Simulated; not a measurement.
# B4Au4Tb2, PBE: a self-consistent calculation at fixed positions

Program: an electronic-structure code (development build), plane waves with its own PAW datasets. The cell is a known structure type with other elements put in, then strained and with its atoms displaced. It was generated, and needn't be a real material.

## Input

Lengths are in Å, energies in eV and positions fractional. Keys for the starting density, mixing and convergence are left out.

```yaml
crystal:
  lattice:
    - [0.036474, 4.783782, 3.023606]
    - [-0.014187, -4.880572, 3.177591]
    - [5.607477, 0.077814, -3.080008]
  atoms:
    - { symbol: B, position: [0.68397, 0.807944, 0.234435] }
    - { symbol: B, position: [0.071526, 0.452376, 0.254745] }
    - { symbol: B, position: [0.287588, 0.221008, 0.748654] }
    - { symbol: B, position: [0.956778, 0.582289, 0.766292] }
    - { symbol: Au, position: [0.733771, 0.503729, 7.8e-05] }
    - { symbol: Au, position: [0.980601, 0.754949, 0.502305] }
    - { symbol: Au, position: [0.245192, 0.50076, 0.999899] }
    - { symbol: Au, position: [0.996664, 0.25955, 0.478391] }
    - { symbol: Tb, position: [0.410544, 0.149608, 0.262682] }
    - { symbol: Tb, position: [0.658903, 0.888593, 0.777509] }
kpoints:
  mp_grid: { grid: [4, 4, 3], shift: [0.0, 0.5, 0.5] }
magnetization:
  spin_polarized: false
scf:
  occupations: { method: fermi_dirac }
  lower_state_search: "off"
hamiltonian:
  pseudopotentials: { kind: paw }
  xc: pbe
basis:
  ecutwfc: 420
```

## Result

- Free energy: -73096.3941 eV per cell, -7309.6394 eV per atom (its zero depends on the PAW datasets)
- Energy extrapolated to zero smearing: -73095.5229 eV per cell
- Valence electrons: 126
- k-points at the start of the run: 24
- Spin: not polarised

Electrons near each atom are the smooth valence density's integral over a sphere (radii in Å: B 1.15, Au 1.40, Tb 1.40). The spheres may overlap, only waves up to 11 Å⁻¹ are summed, and the values aren't ionic charges.

| Atom | Electrons |
|---|---|
| B 1 | 2.82 |
| B 2 | 2.81 |
| B 3 | 2.82 |
| B 4 | 2.71 |
| Au 5 | 18.22 |
| Au 6 | 18.12 |
| Au 7 | 18.33 |
| Au 8 | 18.21 |
| Tb 9 | 16.81 |
| Tb 10 | 16.80 |

Long-wave Fourier components of the smooth valence density, as its integral over the cell times exp(-iG·r), in electrons:

| h k l | d, Å | Re | Im |
|---|---|---|---|
| 0 0 1 | 5.618 | 2.00 | -2.17 |
| 1 -1 0 | 4.830 | 3.86 | 0.72 |
| 0 1 0 | 4.790 | -13.7 | -1.68 |
| 0 1 -1 | 4.788 | -7.59 | 0.82 |
| 1 0 0 | 4.698 | 11.3 | 6.31 |
| 1 0 -1 | 4.656 | -14.0 | -2.44 |
| 1 -1 1 | 3.682 | -19.1 | 6.65 |
| 1 -1 -1 | 3.643 | 20.3 | 0.19 |
| 1 1 -1 | 3.099 | 2.04 | 0.32 |
| 0 1 1 | 3.058 | -39.7 | 4.44 |
| 0 1 -2 | 3.057 | -40.3 | -0.64 |
| 1 0 1 | 3.045 | -38.9 | 3.24 |
| 1 0 -2 | 3.011 | 38.3 | -0.70 |
| 0 0 2 | 2.809 | 17.3 | 8.25 |

This state isn't known to be the ground state.
